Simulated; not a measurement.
# Hg2Cs2Gd2Se6, PBE: a self-consistent calculation at fixed positions

Program: an electronic-structure code (development build), plane waves with its own PAW datasets. The cell is a slab in vacuum. It was generated, and needn't be a real material.

## Input

Lengths are in Å, energies in eV and positions fractional. Keys for the starting density, mixing and convergence are left out.

```yaml
crystal:
  lattice:
    - [4.20354, 0.0, 0.0]
    - [-0.152227, -10.948047, 0.0]
    - [0.0, 0.0, 22.9328649]
  atoms:
    - { symbol: Hg, position: [0.834513, 0.766648, 0.57684379] }
    - { symbol: Hg, position: [0.820166, 0.253085, 0.51010441] }
    - { symbol: Cs, position: [0.811058, 0.750717, 0.37504322] }
    - { symbol: Cs, position: [0.305958, 0.254045, 0.37064711] }
    - { symbol: Gd, position: [0.316858, 0.009657, 0.54608619] }
    - { symbol: Gd, position: [0.327386, 0.505673, 0.54494597] }
    - { symbol: Se, position: [0.829249, 0.968266, 0.62876328] }
    - { symbol: Se, position: [0.815006, 0.462925, 0.45877165] }
    - { symbol: Se, position: [0.828382, 0.048489, 0.46096609] }
    - { symbol: Se, position: [0.839443, 0.548607, 0.62935289] }
    - { symbol: Se, position: [0.325842, 0.755908, 0.50260414] }
    - { symbol: Se, position: [0.31965, 0.262397, 0.58859421] }
kpoints:
  mp_grid: { grid: [4, 2, 1], shift: [0.0, 0.0, 0.0] }
magnetization:
  spin_polarized: false
scf:
  occupations: { method: gaussian, width: 0.0177 }
  lower_state_search: "off"
hamiltonian:
  pseudopotentials: { kind: paw }
  xc: pbe
efield:
  axis: 3
  dipole_correction: true
basis:
  ecutwfc: 420
```

## Result

- Free energy: -90444.1988 eV per cell, -7537.0166 eV per atom (its zero depends on the PAW datasets)
- Energy extrapolated to zero smearing: -90444.1971 eV per cell
- Valence electrons: 190
- k-points at the start of the run: 6
- Spin: not polarised

Electrons near each atom are the smooth valence density's integral over a sphere (radii in Å: Hg 1.40, Cs 1.40, Gd 1.40, Se 1.40). The spheres may overlap, only waves up to 11 Å⁻¹ are summed, and the values aren't ionic charges.

| Atom | Electrons |
|---|---|
| Hg 1 | 18.68 |
| Hg 2 | 18.70 |
| Cs 3 | 6.67 |
| Cs 4 | 6.69 |
| Gd 5 | 15.82 |
| Gd 6 | 15.81 |
| Se 7 | 15.00 |
| Se 8 | 15.06 |
| Se 9 | 15.10 |
| Se 10 | 14.92 |
| Se 11 | 15.08 |
| Se 12 | 14.96 |

Long-wave Fourier components of the smooth valence density, as its integral over the cell times exp(-iG·r), in electrons:

| h k l | d, Å | Re | Im |
|---|---|---|---|
| 0 0 1 | 22.933 | -166 | 31.9 |
| 0 0 2 | 11.466 | 107 | -51.0 |
| 0 1 0 | 10.948 | 0.91 | -0.96 |
| 0 1 1 | 9.880 | -8.21 | 3.79 |
| 0 1 -1 | 9.880 | 6.51 | 1.73 |
| 0 1 2 | 7.918 | 11.7 | -8.56 |
| 0 1 -2 | 7.918 | -10.3 | -5.08 |
| 0 0 3 | 7.644 | -43.5 | 50.5 |
| 0 1 3 | 6.268 | -10.2 | 12.2 |
| 0 1 -3 | 6.268 | 9.35 | 8.29 |
| 0 0 4 | 5.733 | 2.84 | -33.3 |
| 0 2 0 | 5.474 | 4.29 | 0.60 |
| 0 2 1 | 5.324 | -2.68 | 11.4 |
| 0 2 -1 | 5.324 | -2.25 | -12.9 |

This state isn't known to be the ground state.
